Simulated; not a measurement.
# As4Te6, PBE: a self-consistent calculation at fixed positions

Program: an electronic-structure code (development build), plane waves with its own PAW datasets. The cell is a known structure type with other elements put in, at an estimated volume. It was generated, and needn't be a real material.

## Input

Lengths are in Å, energies in eV and positions fractional. Keys for the starting density, mixing and convergence are left out.

```yaml
crystal:
  lattice:
    - [0.0, 3.915759, 0.0]
    - [7.017923, -1.95788, 0.0]
    - [0.85183, 0.0, -9.736457]
  atoms:
    - { symbol: As, position: [0.205, 0.41, 0.855], spin: 0.1 }
    - { symbol: As, position: [0.795, 0.59, 0.145], spin: 0.1 }
    - { symbol: As, position: [0.615, 0.23, 0.555], spin: 0.1 }
    - { symbol: As, position: [0.385, 0.77, 0.445], spin: 0.1 }
    - { symbol: Te, position: [0.032, 0.064, 0.718], spin: 0.1 }
    - { symbol: Te, position: [0.968, 0.936, 0.282], spin: 0.1 }
    - { symbol: Te, position: [0.78, 0.56, 0.663], spin: 0.1 }
    - { symbol: Te, position: [0.22, 0.44, 0.337], spin: 0.1 }
    - { symbol: Te, position: [0.375, 0.75, 0.966], spin: 0.1 }
    - { symbol: Te, position: [0.625, 0.25, 0.034], spin: 0.1 }
kpoints:
  mp_grid: { grid: [5, 3, 2], shift: [0.0, 0.5, 0.0] }
magnetization:
  spin_polarized: true
scf:
  occupations: { method: fermi_dirac, width: 0.053 }
hamiltonian:
  pseudopotentials: { kind: paw }
  xc: pbe
basis:
  ecutwfc: 420
total_charge: 1.0
```

## Result

- Free energy: -61314.0740 eV per cell, -6131.4074 eV per atom (its zero depends on the PAW datasets)
- Energy extrapolated to zero smearing: -61314.0555 eV per cell
- Valence electrons: 155
- k-points at the start of the run: 16
- Spin: collinear, with every site's spin moment under 0.01 μB

Electrons near each atom are the smooth valence density's integral over a sphere (radii in Å: As 1.40, Te 1.40). The spheres may overlap, only waves up to 11 Å⁻¹ are summed, and the values aren't ionic charges.

| Atom | Electrons |
|---|---|
| As 1 | 13.91 |
| As 2 | 13.91 |
| As 3 | 13.85 |
| As 4 | 13.85 |
| Te 5 | 14.00 |
| Te 6 | 14.00 |
| Te 7 | 14.03 |
| Te 8 | 14.03 |
| Te 9 | 14.02 |
| Te 10 | 14.02 |

Long-wave Fourier components of the smooth valence density, as its integral over the cell times exp(-iG·r), in electrons:

| h k l | d, Å | Re | Im |
|---|---|---|---|
| 0 0 1 | 9.736 | -1.61 | 0.00 |
| 0 1 0 | 6.991 | -19.9 | 0.00 |
| 0 1 1 | 5.929 | 7.53 | 0.00 |
| 0 1 -1 | 5.458 | -24.4 | 0.00 |
| 0 0 2 | 4.868 | 1.21 | 0.00 |
| 0 1 2 | 4.169 | -10.8 | 0.00 |
| 0 1 -2 | 3.841 | 5.58 | 0.00 |
| 1 0 0 | 3.771 | -0.45 | 0.00 |
| 1 -1 0 | 3.771 | -0.45 | 0.00 |
| 1 -1 -1 | 3.544 | -0.37 | 0.00 |
| 1 0 1 | 3.544 | -0.37 | 0.00 |
| 0 2 0 | 3.496 | -3.00 | 0.00 |
| 1 0 -1 | 3.489 | -2.92 | 0.00 |
| 1 -1 1 | 3.489 | -2.92 | 0.00 |

This state isn't known to be the ground state.
